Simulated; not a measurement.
# Nb2Ge4, r2SCAN: a self-consistent calculation at fixed positions

Program: an electronic-structure code (development build), plane waves with its own PAW datasets. The cell is a known structure type with other elements put in, at an estimated volume. It was generated, and needn't be a real material.

## Input

Lengths are in Å, energies in eV and positions fractional. Keys for the starting density, mixing and convergence are left out.

```yaml
crystal:
  lattice:
    - [0.0, 3.25919152, 0.0]
    - [4.49530405, -1.62959526, 0.0]
    - [-0.8187039, 1.62959526, -6.51959174]
  atoms:
    - { symbol: Nb, position: [0.1574, 0.1183, 0.8035] }
    - { symbol: Nb, position: [0.8426, 0.8817, 0.1965] }
    - { symbol: Ge, position: [0.4059, 0.7034, 0.8916] }
    - { symbol: Ge, position: [0.5941, 0.2966, 0.1084] }
    - { symbol: Ge, position: [0.86, 0.248, 0.528] }
    - { symbol: Ge, position: [0.14, 0.752, 0.472] }
kpoints:
  mp_grid: { grid: [6, 4, 3], shift: [0.0, 0.5, 0.0] }
magnetization:
  spin_polarized: false
scf:
  occupations: { method: fermi_dirac }
  lower_state_search: "off"
hamiltonian:
  pseudopotentials: { kind: paw }
  xc: r2scan
basis:
  ecutwfc: 500
```

## Result

- Free energy: -26337.1591 eV per cell, -4389.5265 eV per atom (its zero depends on the PAW datasets)
- Energy extrapolated to zero smearing: -26337.0820 eV per cell
- Valence electrons: 82
- k-points at the start of the run: 36
- Spin: not polarised

Electrons near each atom are the smooth valence density's integral over a sphere (radii in Å: Nb 1.40, Ge 1.40). The spheres may overlap, only waves up to 11 Å⁻¹ are summed, and the values aren't ionic charges.

| Atom | Electrons |
|---|---|
| Nb 1 | 11.82 |
| Nb 2 | 11.82 |
| Ge 3 | 13.36 |
| Ge 4 | 13.36 |
| Ge 5 | 13.35 |
| Ge 6 | 13.35 |

Long-wave Fourier components of the smooth valence density, as the integral over the cell of the density times exp(-iG·r), in electrons:

| h k l | d, Å | Re | Im |
|---|---|---|---|
| 0 0 1 | 6.520 | 2.10 | 0.00 |
| 0 1 0 | 4.460 | 7.63 | 0.00 |
| 0 1 -1 | 3.916 | -2.65 | 0.00 |
| 0 1 1 | 3.485 | 0.06 | 0.00 |
| 0 0 2 | 3.260 | 11.5 | 0.00 |
| 1 0 0 | 3.009 | 3.79 | 0.00 |
| 1 -1 1 | 3.009 | 3.79 | 0.00 |
| 1 -1 0 | 2.952 | -7.29 | 0.00 |
| 1 0 1 | 2.952 | -7.29 | 0.00 |
| 0 1 -2 | 2.804 | 10.5 | 0.00 |
| 1 0 -1 | 2.555 | -32.7 | 0.00 |
| 1 -1 2 | 2.555 | -32.7 | 0.00 |
| 0 1 2 | 2.488 | -24.5 | 0.00 |
| 1 0 2 | 2.454 | 22.1 | 0.00 |

This state isn't known to be the ground state.
